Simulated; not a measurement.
# Cd10K4, BLYP: a self-consistent calculation at fixed positions

Program: an electronic-structure code (development build), plane waves with its own PAW datasets. The cell is a known structure type with other elements put in, at an estimated volume, with no exact symmetry. It was generated, and needn't be a real material.

## Input

Lengths are in Å, energies in eV and positions fractional. Keys for the starting density, mixing and convergence are left out.

```yaml
crystal:
  lattice:
    - [7.17023252, -0.20215988, -0.05587671]
    - [-0.21180032, 7.7335983, 0.00637536]
    - [-3.27754543, 0.09656832, 6.60140706]
  atoms:
    - { symbol: Cd, position: [0.368764, 0.10895, 0.085921] }
    - { symbol: Cd, position: [0.694791, 0.646662, 0.446435] }
    - { symbol: Cd, position: [0.666037, 0.883411, 0.934051] }
    - { symbol: Cd, position: [0.33875, 0.400655, 0.574238] }
    - { symbol: Cd, position: [0.40318, 0.375736, 0.289523] }
    - { symbol: Cd, position: [0.60318, 0.913038, 0.270047] }
    - { symbol: Cd, position: [0.606472, 0.595388, 0.76033] }
    - { symbol: Cd, position: [0.388804, 0.136797, 0.76992] }
    - { symbol: K, position: [0.148588, 0.829599, 0.423092] }
    - { symbol: K, position: [0.829508, 0.334541, 0.067488] }
    - { symbol: K, position: [0.82379, 0.15919, 0.595199] }
    - { symbol: K, position: [0.19034, 0.631243, 0.950414] }
    - { symbol: Cd, position: [0.99988, 0.995224, 0.992987] }
    - { symbol: Cd, position: [0.017321, 0.517023, 0.522345] }
kpoints:
  mp_grid: { grid: [3, 3, 3], shift: [0.5, 0.0, 0.5] }
magnetization:
  spin_polarized: false
scf:
  occupations: { method: fermi_dirac, width: 0.0577 }
  lower_state_search: "off"
hamiltonian:
  pseudopotentials: { kind: paw }
  xc: blyp
basis:
  ecutwfc: 420
```

## Result

- Free energy: -88864.7022 eV per cell, -6347.4787 eV per atom (its zero depends on the PAW datasets)
- Energy extrapolated to zero smearing: -88864.6709 eV per cell
- Valence electrons: 236
- k-points at the start of the run: 14
- Spin: not polarised

Electrons near each atom are the smooth valence density's integral over a sphere (radii in Å: Cd 1.40, K 1.40). The spheres may overlap, only waves up to 11 Å⁻¹ are summed, and the values aren't ionic charges.

| Atom | Electrons |
|---|---|
| Cd 1 | 19.36 |
| Cd 2 | 19.16 |
| Cd 3 | 19.10 |
| Cd 4 | 19.47 |
| Cd 5 | 19.05 |
| Cd 6 | 19.23 |
| Cd 7 | 19.12 |
| Cd 8 | 19.07 |
| K 9 | 7.92 |
| K 10 | 7.91 |
| K 11 | 7.93 |
| K 12 | 7.90 |
| Cd 13 | 19.06 |
| Cd 14 | 19.13 |

Long-wave Fourier components of the smooth valence density, as its integral over the cell times exp(-iG·r), in electrons:

| h k l | d, Å | Re | Im |
|---|---|---|---|
| 0 1 0 | 7.725 | 0.15 | -0.58 |
| 0 0 1 | 6.576 | -3.15 | 3.96 |
| 1 0 0 | 6.392 | -44.2 | 2.54 |
| 1 0 -1 | 6.186 | -1.38 | -1.52 |
| 1 -1 0 | 5.048 | 42.3 | -2.77 |
| 0 1 1 | 5.010 | 67.9 | -15.7 |
| 0 1 -1 | 5.005 | 65.9 | 6.93 |
| 1 -1 -1 | 4.947 | -6.20 | -10.4 |
| 1 1 0 | 4.810 | -48.2 | 16.5 |
| 1 1 -1 | 4.718 | -2.84 | -13.3 |
| 0 2 0 | 3.862 | 37.5 | -4.06 |
| 1 0 1 | 3.805 | -2.60 | 5.03 |
| 1 0 -2 | 3.675 | 83.2 | 12.6 |
| 2 0 -1 | 3.578 | 4.28 | 5.18 |

This state isn't known to be the ground state.
